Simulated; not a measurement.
# F6KVRb2, PBE: a self-consistent calculation at fixed positions

Program: an electronic-structure code (development build), plane waves with its own PAW datasets. The cell is a known structure type with other elements put in, then strained and with its atoms displaced. It was generated, and needn't be a real material.

## Input

Lengths are in Å, energies in eV and positions fractional. Keys for the starting density, mixing and convergence are left out.

```yaml
crystal:
  lattice:
    - [0.025985, 4.568511, 4.562195]
    - [4.435743, 0.045787, 4.542393]
    - [4.473863, 4.586829, 0.007667]
  atoms:
    - { symbol: F, position: [0.779601, 0.196806, 0.20273] }
    - { symbol: F, position: [0.23145, 0.718613, 0.235262] }
    - { symbol: F, position: [0.226629, 0.762267, 0.805365] }
    - { symbol: F, position: [0.787905, 0.203177, 0.79646] }
    - { symbol: F, position: [0.222965, 0.198321, 0.764064] }
    - { symbol: F, position: [0.723762, 0.830442, 0.197744] }
    - { symbol: K, position: [0.492399, 0.494382, 0.519064] }
    - { symbol: V, position: [0.024094, 0.004697, 0.02899] }
    - { symbol: Rb, position: [0.26114, 0.263542, 0.236804] }
    - { symbol: Rb, position: [0.793219, 0.724793, 0.777144] }
kpoints:
  mp_grid: { grid: [4, 4, 4], shift: [0.0, 0.0, 0.0] }
magnetization:
  spin_polarized: false
scf:
  occupations: { method: fermi_dirac }
  lower_state_search: "off"
hamiltonian:
  pseudopotentials: { kind: paw }
  xc: pbe
basis:
  ecutwfc: 420
```

## Result

- Free energy: -15844.6096 eV per cell, -1584.4610 eV per atom (its zero depends on the PAW datasets)
- Energy extrapolated to zero smearing: -15844.4259 eV per cell
- Valence electrons: 82
- k-points at the start of the run: 36
- Spin: not polarised

Electrons near each atom are the smooth valence density's integral over a sphere (radii in Å: F 0.96, K 1.40, V 1.40, Rb 1.40). The spheres may overlap, only waves up to 11 Å⁻¹ are summed, and the values aren't ionic charges.

| Atom | Electrons |
|---|---|
| F 1 | 6.81 |
| F 2 | 6.71 |
| F 3 | 6.70 |
| F 4 | 6.68 |
| F 5 | 6.73 |
| F 6 | 6.68 |
| K 7 | 7.90 |
| V 8 | 13.40 |
| Rb 9 | 7.45 |
| Rb 10 | 7.44 |

Long-wave Fourier components of the smooth valence density, as its integral over the cell times exp(-iG·r), in electrons:

| h k l | d, Å | Re | Im |
|---|---|---|---|
| 1 1 1 | 5.243 | 13.0 | -1.70 |
| 0 0 1 | 5.232 | 14.6 | -1.10 |
| 1 0 0 | 5.202 | 9.29 | -2.33 |
| 0 1 0 | 5.172 | 10.6 | -0.47 |
| 1 0 1 | 4.554 | 17.5 | 3.68 |
| 1 1 0 | 4.548 | 18.1 | 3.19 |
| 0 1 1 | 4.441 | 18.6 | -1.50 |
| 2 1 1 | 3.228 | 11.9 | -10.8 |
| 0 1 -1 | 3.209 | 14.2 | 2.79 |
| 1 1 2 | 3.203 | 13.2 | -3.98 |
| 1 0 -1 | 3.182 | 13.0 | -0.17 |
| 1 2 1 | 3.173 | 13.8 | -3.94 |
| 1 -1 0 | 3.157 | 11.3 | 4.82 |
| 2 1 2 | 2.755 | 2.00 | -4.68 |

This state isn't known to be the ground state.
